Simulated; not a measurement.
# BaGaHSn, PBE: a self-consistent calculation at fixed positions

Program: an electronic-structure code (development build), plane waves with its own PAW datasets. The cell matches entry 4124016 of the Crystallography Open Database, at 1.034 times its volume per atom.

## Input

Lengths are in Å, energies in eV and positions fractional. Keys for the starting density, mixing and convergence are left out.

```yaml
crystal:
  lattice:
    - [4.609415, 0.0, 0.0]
    - [-2.304708, 3.991871, 0.0]
    - [0.0, 0.0, 5.356587]
  atoms:
    - { symbol: Ba, position: [0.0, 0.0, 0.0] }
    - { symbol: Ga, position: [0.6667, 0.3333, 0.5509] }
    - { symbol: H, position: [0.6667, 0.3333, 0.8737] }
    - { symbol: Sn, position: [0.3333, 0.6667, 0.4424] }
kpoints:
  mp_grid: { grid: [5, 5, 4], shift: [0.0, 0.0, 0.5] }
magnetization:
  spin_polarized: false
scf:
  occupations: { method: fermi_dirac, width: 0.0572 }
  lower_state_search: "off"
hamiltonian:
  pseudopotentials: { kind: paw }
  xc: pbe
basis:
  ecutwfc: 420
```

## Result

- Free energy: -15774.6423 eV per cell, -3943.6606 eV per atom (its zero depends on the PAW datasets)
- Energy extrapolated to zero smearing: -15774.6420 eV per cell
- Valence electrons: 38
- k-points at the start of the run: 30
- Spin: not polarised

Electrons near each atom are the smooth valence density's integral over a sphere (radii in Å: Ba 1.40, Ga 1.40, H 0.66, Sn 1.40). The spheres may overlap, only waves up to 11 Å⁻¹ are summed, and the values aren't ionic charges.

| Atom | Electrons |
|---|---|
| Ba 1 | 7.36 |
| Ga 2 | 12.08 |
| H 3 | 0.66 |
| Sn 4 | 12.37 |

Long-wave Fourier components of the smooth valence density, as its integral over the cell times exp(-iG·r), in electrons:

| h k l | d, Å | Re | Im |
|---|---|---|---|
| 0 0 1 | 5.357 | -14.2 | 0.11 |
| 1 -1 0 | 3.992 | -5.55 | -0.94 |
| 0 1 0 | 3.992 | -5.54 | -0.94 |
| 1 0 0 | 3.992 | -5.54 | 0.94 |
| 1 -1 1 | 3.201 | 17.7 | 0.10 |
| 1 -1 -1 | 3.201 | 6.34 | 0.49 |
| 0 1 1 | 3.201 | 17.7 | 0.10 |
| 0 1 -1 | 3.201 | 6.33 | 0.49 |
| 1 0 1 | 3.201 | 6.33 | -0.49 |
| 1 0 -1 | 3.201 | 17.7 | -0.10 |
| 0 0 2 | 2.678 | 14.9 | 0.42 |
| 1 -2 0 | 2.305 | 16.2 | 0.00 |
| 2 -1 0 | 2.305 | 16.2 | 0.00 |
| 1 1 0 | 2.305 | 16.2 | 0.00 |

This state isn't known to be the ground state.
